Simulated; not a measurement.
# CuMn2S2, PBE: a self-consistent calculation at fixed positions

Program: an electronic-structure code (development build), plane waves with its own PAW datasets. The cell is a known structure type with other elements put in, at an estimated volume. It was generated, and needn't be a real material.

## Input

Lengths are in Å, energies in eV and positions fractional. Keys for the starting density, mixing and convergence are left out.

```yaml
crystal:
  lattice:
    - [0.0, 3.57631493, 0.0]
    - [3.57631493, 0.0, 0.0]
    - [1.78815797, 1.78815797, -6.33394393]
  atoms:
    - { symbol: Cu, position: [0.0, 0.0, 0.0], spin: 1, spin_axis: [1.0, 0.0, 0.0] }
    - { symbol: Mn, position: [0.75, 0.25, 0.5], spin: 4.5, spin_axis: [-0.5, 0.86602, 0.0] }
    - { symbol: Mn, position: [0.25, 0.75, 0.5], spin: 4.5, spin_axis: [-0.49999, -0.86603, 0.0] }
    - { symbol: S, position: [0.36, 0.36, 0.28] }
    - { symbol: S, position: [0.64, 0.64, 0.72] }
kpoints:
  mp_grid: { grid: [5, 5, 3], shift: [0.0, 0.0, 0.0] }
magnetization:
  noncollinear: true
  spin_orbit: false
scf:
  occupations: { method: fermi_dirac, width: 0.0167 }
hamiltonian:
  pseudopotentials: { kind: paw }
  xc: pbe
basis:
  ecutwfc: 420
```

## Result

- Free energy: -16226.8790 eV per cell, -3245.3758 eV per atom (its zero depends on the PAW datasets)
- Energy extrapolated to zero smearing: -16226.8768 eV per cell
- Valence electrons: 61
- k-points at the start of the run: 24
- Spin: spinor wavefunctions
- Total spin moment of the cell: about (-2.1, 0.0, 0.0) μB

Electrons near each atom are the smooth valence density's integral over a sphere (radii in Å: Cu 1.40, Mn 1.40, S 1.32). The spheres may overlap, only waves up to 11 Å⁻¹ are summed, and the values aren't ionic charges. The spin moments are the program's own, under a smooth weight round each atom that overlaps its neighbours', so an atom can show some of a neighbour's spin and they needn't add up to the total.

| Atom | Electrons | Spin moment (x, y, z), μB |
|---|---|---|
| Cu 1 | 17.90 | -0.03, 0.00, 0.00 |
| Mn 2 | 15.11 | -0.96, 1.94, 0.00 |
| Mn 3 | 15.11 | -0.96, -1.94, 0.00 |
| S 4 | 5.62 | -0.04, 0.00, 0.00 |
| S 5 | 5.62 | -0.04, 0.00, 0.00 |

Long-wave Fourier components of the smooth valence density, as its integral over the cell times exp(-iG·r), in electrons:

| h k l | d, Å | Re | Im |
|---|---|---|---|
| 0 0 1 | 6.334 | -11.4 | 0.00 |
| 0 1 0 | 3.442 | 11.3 | 0.00 |
| 0 1 1 | 3.442 | 11.3 | 0.00 |
| 1 0 0 | 3.442 | 11.3 | 0.00 |
| 1 0 1 | 3.442 | 11.3 | 0.00 |
| 0 0 2 | 3.167 | 31.2 | 0.00 |
| 0 1 2 | 2.729 | 17.7 | 0.00 |
| 0 1 -1 | 2.729 | 17.7 | 0.00 |
| 1 0 2 | 2.729 | 17.7 | 0.00 |
| 1 0 -1 | 2.729 | 17.7 | 0.00 |
| 1 1 1 | 2.529 | -1.41 | 0.00 |
| 1 -1 0 | 2.529 | -1.41 | 0.00 |
| 1 1 0 | 2.349 | 29.7 | 0.00 |
| 1 1 2 | 2.349 | 29.7 | 0.00 |

This state isn't known to be the ground state.
